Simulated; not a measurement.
# Sc2Al2O2C2, a composed functional: a self-consistent calculation at fixed positions

Program: an electronic-structure code (development build), plane waves with its own PAW datasets. The cell is strained, with displaced atoms. It was generated, and needn't be a real material.

## Input

Lengths are in Å, energies in eV and positions fractional. Keys for the starting density, mixing and convergence are left out.

```yaml
crystal:
  lattice:
    - [1.637506, 2.877919, -0.008107]
    - [-1.64594, 2.882788, 0.024181]
    - [-0.096616, -1.891658, 10.106941]
  atoms:
    - { symbol: Sc, position: [0.943405, 0.045612, 0.987371] }
    - { symbol: Sc, position: [0.453659, 0.515736, 0.497381] }
    - { symbol: Al, position: [0.715396, 0.719972, 0.209264] }
    - { symbol: Al, position: [0.303132, 0.273803, 0.789384] }
    - { symbol: O, position: [0.13228, 0.272501, 0.589946] }
    - { symbol: O, position: [0.834829, 0.802947, 0.418818] }
    - { symbol: C, position: [0.570988, 0.636727, 0.859469] }
    - { symbol: C, position: [0.394193, 0.34296, 0.142406] }
kpoints:
  mp_grid: { grid: [6, 6, 2], shift: [0.0, 0.5, 0.0] }
magnetization:
  spin_polarized: false
scf:
  occupations: { method: gaussian, width: 0.0104 }
  lower_state_search: "off"
hamiltonian:
  pseudopotentials: { kind: paw }
  xc: { exchange: r2scan, correlation: pbesol }
basis:
  ecutwfc: 500
```

## Result

- Free energy: -7026.8927 eV per cell, -878.3616 eV per atom (its zero depends on the PAW datasets)
- Energy extrapolated to zero smearing: -7026.8927 eV per cell
- Valence electrons: 48
- k-points at the start of the run: 36
- Spin: not polarised

Electrons near each atom are the smooth valence density's integral over a sphere (radii in Å: Sc 1.40, Al 1.40, O 0.95, C 1.06). The spheres may overlap, only waves up to 11 Å⁻¹ are summed, and the values aren't ionic charges.

| Atom | Electrons |
|---|---|
| Sc 1 | 9.88 |
| Sc 2 | 10.26 |
| Al 3 | 2.68 |
| Al 4 | 2.88 |
| O 5 | 5.82 |
| O 6 | 5.86 |
| C 7 | 4.07 |
| C 8 | 3.96 |

Long-wave Fourier components of the smooth valence density, as its integral over the cell times exp(-iG·r), in electrons:

| h k l | d, Å | Re | Im |
|---|---|---|---|
| 0 0 1 | 10.111 | -3.90 | 0.89 |
| 0 0 2 | 5.055 | 18.2 | 1.30 |
| 0 0 3 | 3.370 | -6.00 | 1.37 |
| 1 1 -1 | 2.866 | -0.58 | -2.08 |
| 0 1 0 | 2.849 | -2.44 | -1.52 |
| 1 1 0 | 2.833 | 5.24 | 2.55 |
| 1 0 0 | 2.833 | 0.84 | 0.49 |
| 1 0 -1 | 2.807 | 2.09 | 2.18 |
| 0 1 -1 | 2.796 | 6.87 | -1.63 |
| 0 1 1 | 2.690 | 10.8 | -2.89 |
| 1 1 -2 | 2.688 | 9.43 | -0.66 |
| 1 0 1 | 2.654 | 5.90 | 3.56 |
| 1 1 1 | 2.608 | 11.4 | -1.02 |
| 1 0 -2 | 2.593 | 11.0 | 1.38 |

This state isn't known to be the ground state.
